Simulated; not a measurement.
# TlCo2Cl6Mo, r2SCAN +U: a self-consistent calculation at fixed positions

Program: an electronic-structure code (development build), plane waves with its own PAW datasets. The cell is a known structure type with other elements put in, then strained and with its atoms displaced. It was generated, and needn't be a real material.

## Input

Lengths are in Å, energies in eV and positions fractional. Keys for the starting density, mixing and convergence are left out.

```yaml
crystal:
  lattice:
    - [-0.116627, 5.111641, 4.990438]
    - [4.993381, -0.03097, 4.904781]
    - [4.986076, 5.018678, -0.023664]
  atoms:
    - { symbol: Tl, position: [0.514046, 0.528251, 0.475482] }
    - { symbol: Co, position: [0.248844, 0.257229, 0.22391], spin: 0.9 }
    - { symbol: Co, position: [0.767371, 0.714383, 0.765013], spin: 0.9 }
    - { symbol: Cl, position: [0.789153, 0.223859, 0.187694] }
    - { symbol: Cl, position: [0.159082, 0.80361, 0.229631] }
    - { symbol: Cl, position: [0.241961, 0.80553, 0.765193] }
    - { symbol: Cl, position: [0.778027, 0.27353, 0.755726] }
    - { symbol: Cl, position: [0.194688, 0.225085, 0.787191] }
    - { symbol: Cl, position: [0.734585, 0.811896, 0.234197] }
    - { symbol: Mo, position: [0.990647, 0.984297, 0.995779], spin: 0.6 }
kpoints:
  mp_grid: { grid: [3, 3, 3], shift: [0.0, 0.0, 0.0] }
magnetization:
  spin_polarized: true
scf:
  occupations: { method: fermi_dirac }
hamiltonian:
  pseudopotentials: { kind: paw }
  xc: r2scan
  hubbard:
    projectors: atomic
    sites:
      - { species: Co, l: d, u_eff: 1.89 }
      - { species: Mo, l: d, u_eff: 1.77 }
    double_counting: amf
basis:
  ecutwfc: 500
```

## Result

- Free energy: -33190.8758 eV per cell, -3319.0876 eV per atom (its zero depends on the PAW datasets)
- Energy extrapolated to zero smearing: -33190.8441 eV per cell
- Valence electrons: 103
- k-points at the start of the run: 14
- Spin: collinear
- Total spin moment of the cell: about 7.0 μB

Electrons near each atom are the smooth valence density's integral over a sphere (radii in Å: Tl 1.40, Co 1.39, Cl 1.28, Mo 1.40). The spheres may overlap, only waves up to 11 Å⁻¹ are summed, and the values aren't ionic charges. The spin moments are the program's own, from other spheres that don't overlap.

| Atom | Electrons | Spin moment, μB |
|---|---|---|
| Tl 1 | 11.29 | 0.01 |
| Co 2 | 15.66 | 2.13 |
| Co 3 | 15.66 | 2.06 |
| Cl 4 | 6.42 | 0.02 |
| Cl 5 | 6.53 | 0.04 |
| Cl 6 | 6.47 | 0.06 |
| Cl 7 | 6.33 | 0.03 |
| Cl 8 | 6.39 | 0.02 |
| Cl 9 | 6.48 | 0.04 |
| Mo 10 | 13.84 | 1.16 |

Long-wave Fourier components of the smooth valence density, as its integral over the cell times exp(-iG·r), in electrons:

| h k l | d, Å | Re | Im |
|---|---|---|---|
| 1 0 0 | 5.920 | 10.1 | 2.51 |
| 0 1 0 | 5.786 | 4.06 | 1.60 |
| 0 0 1 | 5.778 | 10.7 | -0.82 |
| 1 1 1 | 5.740 | 10.0 | 3.00 |
| 1 0 1 | 5.079 | 3.97 | 1.95 |
| 0 1 1 | 5.046 | 3.29 | -7.27 |
| 1 1 0 | 4.958 | 1.92 | -5.62 |
| 1 -1 0 | 3.624 | 36.6 | -3.82 |
| 1 0 -1 | 3.575 | 36.1 | -3.15 |
| 2 1 1 | 3.569 | 37.7 | -3.35 |
| 1 1 2 | 3.537 | 36.8 | 3.71 |
| 0 1 -1 | 3.527 | 34.8 | 0.25 |
| 1 2 1 | 3.499 | 36.1 | 4.13 |
| 2 0 1 | 3.091 | -9.43 | -0.48 |

This state isn't known to be the ground state.
